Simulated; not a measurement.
# Na6Al2P4, a composed functional: a self-consistent calculation at fixed positions

Program: an electronic-structure code (development build), plane waves with its own PAW datasets. The cell is a slab in vacuum. It was generated, and needn't be a real material.

## Input

Lengths are in Å, energies in eV and positions fractional. Keys for the starting density, mixing and convergence are left out.

```yaml
crystal:
  lattice:
    - [8.200599, 0.0, 0.0]
    - [1.885817, 5.749807, 0.0]
    - [0.0, 0.0, 16.20493]
  atoms:
    - { symbol: Na, position: [0.118004, 0.201434, 0.104051] }
    - { symbol: Na, position: [0.116271, 0.690688, 0.111035] }
    - { symbol: Al, position: [0.345282, 0.084542, 0.283662] }
    - { symbol: Al, position: [0.343523, 0.591464, 0.291573] }
    - { symbol: P, position: [0.584175, 0.710185, 0.325182] }
    - { symbol: P, position: [0.114, 0.939372, 0.253511] }
    - { symbol: P, position: [0.837172, 0.583472, 0.041177] }
    - { symbol: P, position: [0.408792, 0.29919, 0.181938] }
    - { symbol: Na, position: [0.961667, 0.519414, 0.291099] }
    - { symbol: Na, position: [0.718287, 0.15393, 0.288813] }
    - { symbol: Na, position: [0.580809, 0.703119, 0.144937] }
    - { symbol: Na, position: [0.706365, 0.145179, 0.068035] }
kpoints:
  mp_grid: { grid: [3, 3, 1], shift: [0.5, 0.0, 0.0] }
magnetization:
  spin_polarized: false
scf:
  occupations: { method: fermi_dirac }
  lower_state_search: "off"
hamiltonian:
  pseudopotentials: { kind: paw }
  xc: { exchange: { rpbe: 0.22, b88: 0.78 }, correlation: pbe }
basis:
  ecutwfc: 420
```

## Result

- Free energy: -13048.6338 eV per cell, -1087.3861 eV per atom (its zero depends on the PAW datasets)
- Energy extrapolated to zero smearing: -13048.5442 eV per cell
- Valence electrons: 80
- k-points at the start of the run: 5
- Spin: not polarised

Electrons near each atom are the smooth valence density's integral over a sphere (radii in Å: Na 1.40, Al 1.40, P 1.39). The spheres may overlap, only waves up to 11 Å⁻¹ are summed, and the values aren't ionic charges.

| Atom | Electrons |
|---|---|
| Na 1 | 8.29 |
| Na 2 | 8.32 |
| Al 3 | 2.15 |
| Al 4 | 2.11 |
| P 5 | 4.38 |
| P 6 | 4.49 |
| P 7 | 4.15 |
| P 8 | 4.56 |
| Na 9 | 8.17 |
| Na 10 | 8.18 |
| Na 11 | 8.32 |
| Na 12 | 8.19 |

Long-wave Fourier components of the smooth valence density, as the integral over the cell of the density times exp(-iG·r), in electrons:

| h k l | d, Å | Re | Im |
|---|---|---|---|
| 0 0 1 | 16.205 | 26.0 | -59.2 |
| 0 0 2 | 8.102 | -18.0 | -22.6 |
| 1 0 0 | 7.792 | 4.84 | 8.21 |
| 1 0 1 | 7.022 | 8.25 | -0.62 |
| 1 0 -1 | 7.022 | 0.82 | 3.36 |
| 0 1 0 | 5.750 | -3.47 | -0.62 |
| 1 0 2 | 5.616 | -3.02 | -0.42 |
| 1 0 -2 | 5.616 | 7.81 | 4.06 |
| 1 1 0 | 5.521 | -1.90 | 0.28 |
| 0 1 1 | 5.419 | 0.20 | 1.08 |
| 0 1 -1 | 5.419 | -0.15 | -4.12 |
| 0 0 3 | 5.402 | 3.83 | -7.79 |
| 1 1 1 | 5.226 | -0.32 | 2.32 |
| 1 1 -1 | 5.226 | 0.06 | 0.32 |

This state isn't known to be the ground state.
